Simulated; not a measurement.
# GdS, a composed functional: a self-consistent calculation at fixed positions

Program: an electronic-structure code (development build), plane waves with its own PAW datasets. The cell is a known structure type with other elements put in, at an estimated volume. It was generated, and needn't be a real material.

## Input

Lengths are in Å, energies in eV and positions fractional. Keys for the starting density, mixing and convergence are left out.

```yaml
crystal:
  lattice:
    - [0.0, 2.770047, 2.770047]
    - [2.770047, 0.0, 2.770047]
    - [2.770047, 2.770047, 0.0]
  atoms:
    - { symbol: Gd, position: [0.0, 0.0, 0.0] }
    - { symbol: S, position: [0.5, 0.5, 0.5] }
kpoints:
  mp_grid: { grid: [3, 3, 3], shift: [0, 0, 0] }
magnetization:
  spin_polarized: false
scf:
  occupations: { method: gaussian, width: 0.2277 }
hamiltonian:
  pseudopotentials: { kind: paw }
  xc: { preset: r2scan0, exx: 0.066 }
basis:
  ecutwfc: 500
```

## Result

The hybrid ran on the mesh above. Its free energy and density were then corrected to a 6×6×6 mesh, by adding the change that an r2SCAN run showed between the two meshes.

- Free energy: -10247.7839 eV per cell, -5123.8920 eV per atom (its zero depends on the PAW datasets)
- Valence electrons: 24
- Spin: not polarised

Electrons near each atom are the smooth valence density's integral over a sphere (radii in Å: Gd 1.40, S 1.32). The spheres may overlap, only waves up to 11 Å⁻¹ are summed, and the values aren't ionic charges.

| Atom | Electrons |
|---|---|
| Gd 1 | 15.97 |
| S 2 | 5.57 |

Long-wave Fourier components of the smooth valence density, as its integral over the cell times exp(-iG·r), in electrons:

| h k l | d, Å | Re | Im |
|---|---|---|---|
| 0 1 0 | 3.199 | 8.16 | 0.00 |
| 1 0 0 | 3.199 | 8.16 | 0.00 |
| 1 1 1 | 3.199 | 8.16 | 0.00 |
| 0 0 1 | 3.199 | 8.16 | 0.00 |
| 0 1 1 | 2.770 | 12.2 | 0.00 |
| 1 0 1 | 2.770 | 12.2 | 0.00 |
| 1 1 0 | 2.770 | 12.2 | 0.00 |
| 1 1 2 | 1.959 | 7.14 | 0.00 |
| 1 2 1 | 1.959 | 7.14 | 0.00 |
| 1 -1 0 | 1.959 | 7.13 | 0.00 |
| 2 1 1 | 1.959 | 7.14 | 0.00 |
| 0 1 -1 | 1.959 | 7.13 | 0.00 |
| 1 0 -1 | 1.959 | 7.13 | 0.00 |
| 1 2 2 | 1.670 | 4.66 | 0.00 |

This state isn't known to be the ground state.
